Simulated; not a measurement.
# Bi2Cl4Cu2S2, a composed functional: a self-consistent calculation at fixed positions

Program: an electronic-structure code (development build), plane waves with its own PAW datasets. The cell is strained, with displaced atoms. It was generated, and needn't be a real material.

## Input

Lengths are in Å, energies in eV and positions fractional. Keys for the starting density, mixing and convergence are left out.

```yaml
crystal:
  lattice:
    - [4.116834, -0.066999, 0.047185]
    - [2.166335, -6.531077, 0.145797]
    - [-0.102204, 0.164334, -8.620747]
  atoms:
    - { symbol: Bi, position: [0.297945, 0.384165, 0.74046] }
    - { symbol: Bi, position: [0.69954, 0.602675, 0.246071] }
    - { symbol: Cl, position: [0.35462, 0.293098, 0.431628] }
    - { symbol: Cl, position: [0.646832, 0.693878, 0.93478] }
    - { symbol: Cl, position: [0.649358, 0.715647, 0.558703] }
    - { symbol: Cl, position: [0.347006, 0.296596, 0.054108] }
    - { symbol: Cu, position: [0.96287, 0.993304, 0.500121] }
    - { symbol: Cu, position: [0.960994, 0.022642, 0.00414] }
    - { symbol: S, position: [0.985845, 0.103255, 0.756121] }
    - { symbol: S, position: [0.078076, 0.894696, 0.257409] }
kpoints:
  mp_grid: { grid: [3, 2, 1], shift: [0, 0, 0] }
magnetization:
  spin_polarized: false
scf:
  occupations: { method: fermi_dirac, width: 0.035 }
hamiltonian:
  pseudopotentials: { kind: paw }
  xc:
    exchange: pbe
    correlation: pbe
    exx: [{ coeff: 0.224, omega: 0.783 }, { coeff: 0.106 }]
basis:
  ecutwfc: 420
```

## Result

The hybrid ran on the mesh above. Its free energy and density were then corrected to a 5×3×2 mesh, by adding the change that a PBE run showed between the two meshes.

- Free energy: -44176.6519 eV per cell, -4417.6652 eV per atom (its zero depends on the PAW datasets)
- Valence electrons: 108
- k-points at the start of the run: 4
- Spin: not polarised

Electrons near each atom are the smooth valence density's integral over a sphere (radii in Å: Bi 1.40, Cl 1.28, Cu 1.40, S 1.32). The spheres may overlap, only waves up to 11 Å⁻¹ are summed, and the values aren't ionic charges.

| Atom | Electrons |
|---|---|
| Bi 1 | 12.51 |
| Bi 2 | 12.49 |
| Cl 3 | 6.19 |
| Cl 4 | 6.19 |
| Cl 5 | 6.20 |
| Cl 6 | 6.21 |
| Cu 7 | 18.50 |
| Cu 8 | 18.38 |
| S 9 | 5.35 |
| S 10 | 5.35 |

Long-wave Fourier components of the smooth valence density, as its integral over the cell times exp(-iG·r), in electrons:

| h k l | d, Å | Re | Im |
|---|---|---|---|
| 0 0 1 | 8.614 | -0.41 | -0.42 |
| 0 1 0 | 6.492 | 17.2 | -2.52 |
| 0 1 -1 | 5.280 | -12.8 | -3.37 |
| 0 1 1 | 5.094 | 11.1 | -3.02 |
| 0 0 2 | 4.307 | 18.7 | -0.97 |
| 1 1 0 | 3.959 | 19.7 | 4.26 |
| 1 0 0 | 3.886 | 21.1 | 6.08 |
| 0 1 -2 | 3.652 | 36.8 | -1.32 |
| 1 1 -1 | 3.643 | 10.4 | -2.07 |
| 1 0 -1 | 3.556 | -10.2 | 0.59 |
| 1 1 1 | 3.553 | -8.36 | -5.34 |
| 1 0 1 | 3.529 | 10.3 | 0.77 |
| 0 1 2 | 3.529 | 36.0 | -0.83 |
| 0 2 0 | 3.246 | 21.2 | -2.67 |

This state isn't known to be the ground state.
